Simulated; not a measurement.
# W2I4, r2SCAN: a self-consistent calculation at fixed positions

Program: an electronic-structure code (development build), plane waves with its own PAW datasets. The cell is a known structure type with other elements put in, at an estimated volume. It was generated, and needn't be a real material.

## Input

Lengths are in Å, energies in eV and positions fractional. Keys for the starting density, mixing and convergence are left out.

```yaml
crystal:
  lattice:
    - [7.264974, 0.0, 0.0]
    - [0.0, 7.264974, 0.0]
    - [0.0, 0.0, 4.140736]
  atoms:
    - { symbol: W, position: [0.0, 0.0, 0.0] }
    - { symbol: W, position: [0.5, 0.5, 0.5] }
    - { symbol: I, position: [0.3, 0.3, 0.0] }
    - { symbol: I, position: [0.2, 0.8, 0.5] }
    - { symbol: I, position: [0.7, 0.7, 0.0] }
    - { symbol: I, position: [0.8, 0.2, 0.5] }
kpoints:
  mp_grid: { grid: [3, 3, 4], shift: [0.5, 0.5, 0.5] }
magnetization:
  spin_polarized: false
scf:
  occupations: { method: cold, width: 0.0353 }
  lower_state_search: "off"
hamiltonian:
  pseudopotentials: { kind: paw }
  xc: r2scan
basis:
  ecutwfc: 500
```

## Result

- Free energy: -50900.3806 eV per cell, -8483.3968 eV per atom (its zero depends on the PAW datasets)
- Energy extrapolated to zero smearing: -50900.3788 eV per cell
- Valence electrons: 96
- k-points at the start of the run: 6
- Spin: not polarised

Electrons near each atom are the smooth valence density's integral over a sphere (radii in Å: W 1.40, I 1.40). The spheres may overlap, only waves up to 11 Å⁻¹ are summed, and the values aren't ionic charges.

| Atom | Electrons |
|---|---|
| W 1 | 12.01 |
| W 2 | 12.01 |
| I 3 | 15.06 |
| I 4 | 15.06 |
| I 5 | 15.06 |
| I 6 | 15.06 |

Long-wave Fourier components of the smooth valence density, as its integral over the cell times exp(-iG·r), in electrons:

| h k l | d, Å | Re | Im |
|---|---|---|---|
| 1 1 0 | 5.137 | 27.0 | 0.00 |
| 1 -1 0 | 5.137 | 27.0 | 0.00 |
| 0 2 0 | 3.632 | -20.0 | 0.00 |
| 2 0 0 | 3.632 | -20.0 | 0.00 |
| 0 1 1 | 3.597 | 3.00 | 0.00 |
| 0 1 -1 | 3.597 | 3.00 | 0.00 |
| 1 0 1 | 3.597 | 3.00 | 0.00 |
| 1 0 -1 | 3.597 | 3.00 | 0.00 |
| 1 2 0 | 3.249 | 24.0 | 0.00 |
| 1 -2 0 | 3.249 | -24.0 | 0.00 |
| 2 1 0 | 3.249 | 24.0 | 0.00 |
| 2 -1 0 | 3.249 | -24.0 | 0.00 |
| 1 1 1 | 3.224 | -38.6 | 0.00 |
| 1 1 -1 | 3.224 | -38.6 | 0.00 |

This state isn't known to be the ground state.
